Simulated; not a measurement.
# Pr3SnN, r2SCAN: a self-consistent calculation at fixed positions

Program: an electronic-structure code (development build), plane waves with its own PAW datasets. The cell is a known structure type with other elements put in, at an estimated volume. It was generated, and needn't be a real material.

## Input

Lengths are in Å, energies in eV and positions fractional. Keys for the starting density, mixing and convergence are left out.

```yaml
crystal:
  lattice:
    - [5.059933, 0.0, 0.0]
    - [0.0, 5.059933, 0.0]
    - [0.0, 0.0, 5.059933]
  atoms:
    - { symbol: Pr, position: [0.5, 0.5, 0.0] }
    - { symbol: Pr, position: [0.0, 0.5, 0.5] }
    - { symbol: Pr, position: [0.5, 0.0, 0.5] }
    - { symbol: Sn, position: [0.0, 0.0, 0.0] }
    - { symbol: "N", position: [0.5, 0.5, 0.5] }
kpoints:
  mp_grid: { grid: [4, 4, 4], shift: [0.5, 0.5, 0.5] }
magnetization:
  spin_polarized: false
scf:
  occupations: { method: gaussian, width: 0.0697 }
  lower_state_search: "off"
hamiltonian:
  pseudopotentials: { kind: paw }
  xc: r2scan
basis:
  ecutwfc: 500
```

## Result

- Free energy: -27270.9707 eV per cell, -5454.1941 eV per atom (its zero depends on the PAW datasets)
- Energy extrapolated to zero smearing: -27270.9308 eV per cell
- Valence electrons: 58
- k-points at the start of the run: 4
- Spin: not polarised

Electrons near each atom are the smooth valence density's integral over a sphere (radii in Å: Pr 1.40, Sn 1.40, N 1.02). The spheres may overlap, only waves up to 11 Å⁻¹ are summed, and the values aren't ionic charges.

| Atom | Electrons |
|---|---|
| Pr 1 | 10.44 |
| Pr 2 | 10.44 |
| Pr 3 | 10.44 |
| Sn 4 | 12.26 |
| N 5 | 4.80 |

Long-wave Fourier components of the smooth valence density, as its integral over the cell times exp(-iG·r), in electrons:

| h k l | d, Å | Re | Im |
|---|---|---|---|
| 0 0 1 | 5.060 | -2.39 | 0.00 |
| 0 1 0 | 5.060 | -2.39 | 0.00 |
| 1 0 0 | 5.060 | -2.39 | 0.00 |
| 0 1 1 | 3.578 | 6.45 | 0.00 |
| 0 1 -1 | 3.578 | 6.45 | 0.00 |
| 1 0 1 | 3.578 | 6.45 | 0.00 |
| 1 0 -1 | 3.578 | 6.45 | 0.00 |
| 1 1 0 | 3.578 | 6.45 | 0.00 |
| 1 -1 0 | 3.578 | 6.45 | 0.00 |
| 1 1 1 | 2.921 | 20.6 | 0.00 |
| 1 1 -1 | 2.921 | 20.6 | 0.00 |
| 1 -1 1 | 2.921 | 20.6 | 0.00 |
| 1 -1 -1 | 2.921 | 20.6 | 0.00 |
| 0 0 2 | 2.530 | 22.5 | 0.00 |

A later search on this cell and these settings reached a state 1.6 meV per atom lower, so the state above isn't the ground state.
